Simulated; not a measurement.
# La2S2O2Ag2, r2SCAN: a self-consistent calculation at fixed positions

Program: an electronic-structure code (development build), plane waves with its own PAW datasets. The cell is strained, with displaced atoms. It was generated, and needn't be a real material.

## Input

Lengths are in Å, energies in eV and positions fractional. Keys for the starting density, mixing and convergence are left out.

```yaml
crystal:
  lattice:
    - [4.059709, 0.001962, -0.001019]
    - [0.001962, 4.059872, 0.000814]
    - [-0.002271, 0.001815, 9.046497]
  atoms:
    - { symbol: La, position: [0.270713, 0.225321, 0.138291] }
    - { symbol: La, position: [0.729792, 0.765506, 0.86237] }
    - { symbol: S, position: [0.270414, 0.274192, 0.681594] }
    - { symbol: S, position: [0.719947, 0.76877, 0.322172] }
    - { symbol: O, position: [0.742046, 0.253691, 0.007134] }
    - { symbol: O, position: [0.246946, 0.721663, 0.009018] }
    - { symbol: Ag, position: [0.716157, 0.271151, 0.507967] }
    - { symbol: Ag, position: [0.205234, 0.729066, 0.504514] }
kpoints:
  mp_grid: { grid: [5, 5, 2], shift: [0.0, 0.0, 0.0] }
magnetization:
  spin_polarized: false
scf:
  occupations: { method: methfessel_paxton, width: 0.1497 }
  lower_state_search: "off"
hamiltonian:
  pseudopotentials: { kind: paw }
  xc: r2scan
basis:
  ecutwfc: 500
```

## Result

- Free energy: -30698.1734 eV per cell, -3837.2717 eV per atom (its zero depends on the PAW datasets)
- Energy extrapolated to zero smearing: -30698.1734 eV per cell
- Valence electrons: 84
- k-points at the start of the run: 26
- Spin: not polarised

Electrons near each atom are the smooth valence density's integral over a sphere (radii in Å: La 1.40, S 1.32, O 0.95, Ag 1.40). The spheres may overlap, only waves up to 11 Å⁻¹ are summed, and the values aren't ionic charges.

| Atom | Electrons |
|---|---|
| La 1 | 8.28 |
| La 2 | 8.18 |
| S 3 | 5.45 |
| S 4 | 5.38 |
| O 5 | 5.75 |
| O 6 | 5.74 |
| Ag 7 | 18.20 |
| Ag 8 | 18.18 |

Long-wave Fourier components of the smooth valence density, as its integral over the cell times exp(-iG·r), in electrons:

| h k l | d, Å | Re | Im |
|---|---|---|---|
| 0 0 1 | 9.046 | -16.6 | 0.82 |
| 0 0 2 | 4.523 | 34.5 | -3.45 |
| 0 1 0 | 4.060 | -3.64 | -0.03 |
| 1 0 0 | 4.060 | -1.97 | 0.20 |
| 1 0 -1 | 3.704 | 0.60 | -0.48 |
| 0 1 1 | 3.704 | 2.33 | -1.39 |
| 0 1 -1 | 3.703 | 5.06 | 1.07 |
| 1 0 1 | 3.703 | -3.68 | -0.13 |
| 1 0 -2 | 3.022 | 13.0 | 0.41 |
| 0 1 2 | 3.022 | -16.9 | 0.77 |
| 0 1 -2 | 3.021 | 8.14 | -0.58 |
| 1 0 2 | 3.021 | -10.2 | 0.27 |
| 0 0 3 | 3.015 | -17.9 | 1.46 |
| 1 1 0 | 2.872 | 20.1 | 7.22 |

This state isn't known to be the ground state.
